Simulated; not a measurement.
# Ga4Cl8H4, PBE: a self-consistent calculation at fixed positions

Program: an electronic-structure code (development build), plane waves with its own PAW datasets. The cell is strained, with displaced atoms. It was generated, and needn't be a real material.

## Input

Lengths are in Å, energies in eV and positions fractional. Keys for the starting density, mixing and convergence are left out.

```yaml
crystal:
  lattice:
    - [6.180362, 0.104155, -0.008032]
    - [2.989997, -5.935962, 0.125874]
    - [0.618005, 0.225293, -9.786443]
  atoms:
    - { symbol: Ga, position: [0.324595, 0.745009, 0.422894] }
    - { symbol: Ga, position: [0.951409, 0.720507, 0.083326] }
    - { symbol: Ga, position: [0.668592, 0.255835, 0.578952] }
    - { symbol: Ga, position: [0.068019, 0.247923, 0.922813] }
    - { symbol: Cl, position: [0.962165, 0.783634, 0.418339] }
    - { symbol: Cl, position: [0.266902, 0.776044, 0.085979] }
    - { symbol: Cl, position: [0.039114, 0.212325, 0.588058] }
    - { symbol: Cl, position: [0.756166, 0.229281, 0.916624] }
    - { symbol: Cl, position: [0.451257, 0.63374, 0.644978] }
    - { symbol: Cl, position: [0.921763, 0.634463, 0.848627] }
    - { symbol: Cl, position: [0.559767, 0.351254, 0.351322] }
    - { symbol: Cl, position: [0.079562, 0.35734, 0.14749] }
    - { symbol: H, position: [0.415516, 0.880642, 0.360415] }
    - { symbol: H, position: [0.689768, 0.868018, 0.137684] }
    - { symbol: H, position: [0.586627, 0.111949, 0.625477] }
    - { symbol: H, position: [0.297069, 0.122557, 0.862804] }
kpoints:
  mp_grid: { grid: [3, 3, 2], shift: [0.5, 0.5, 0.5] }
magnetization:
  spin_polarized: false
scf:
  occupations: { method: fermi_dirac }
  lower_state_search: "off"
hamiltonian:
  pseudopotentials: { kind: paw }
  xc: pbe
basis:
  ecutwfc: 420
```

## Result

- Free energy: -23841.8737 eV per cell, -1490.1171 eV per atom (its zero depends on the PAW datasets)
- Energy extrapolated to zero smearing: -23841.8737 eV per cell
- Valence electrons: 112
- k-points at the start of the run: 9
- Spin: not polarised

Electrons near each atom are the smooth valence density's integral over a sphere (radii in Å: Ga 1.40, Cl 1.28, H 0.66). The spheres may overlap, only waves up to 11 Å⁻¹ are summed, and the values aren't ionic charges.

| Atom | Electrons |
|---|---|
| Ga 1 | 12.38 |
| Ga 2 | 12.33 |
| Ga 3 | 12.44 |
| Ga 4 | 12.69 |
| Cl 5 | 6.26 |
| Cl 6 | 6.26 |
| Cl 7 | 6.24 |
| Cl 8 | 6.38 |
| Cl 9 | 6.23 |
| Cl 10 | 6.22 |
| Cl 11 | 6.22 |
| Cl 12 | 6.25 |
| H 13 | 0.76 |
| H 14 | 0.66 |
| H 15 | 0.80 |
| H 16 | 0.77 |

Long-wave Fourier components of the smooth valence density, as its integral over the cell times exp(-iG·r), in electrons:

| h k l | d, Å | Re | Im |
|---|---|---|---|
| 0 0 1 | 9.779 | -0.37 | -0.20 |
| 0 1 0 | 5.981 | -10.8 | -0.65 |
| 1 0 0 | 5.550 | 18.4 | -1.17 |
| 1 1 0 | 5.413 | 18.2 | -1.22 |
| 0 1 -1 | 5.204 | -22.0 | -1.18 |
| 0 1 1 | 5.006 | 18.3 | -0.04 |
| 1 0 1 | 4.995 | 19.7 | -1.15 |
| 0 0 2 | 4.889 | 27.6 | -0.98 |
| 1 1 1 | 4.809 | -18.3 | -1.60 |
| 1 0 -1 | 4.675 | 39.2 | -1.08 |
| 1 1 -1 | 4.666 | -37.8 | -2.41 |
| 0 1 -2 | 3.869 | 2.92 | -2.07 |
| 1 0 2 | 3.818 | 15.2 | -0.85 |
| 0 1 2 | 3.707 | 3.73 | 1.31 |

This state isn't known to be the ground state.
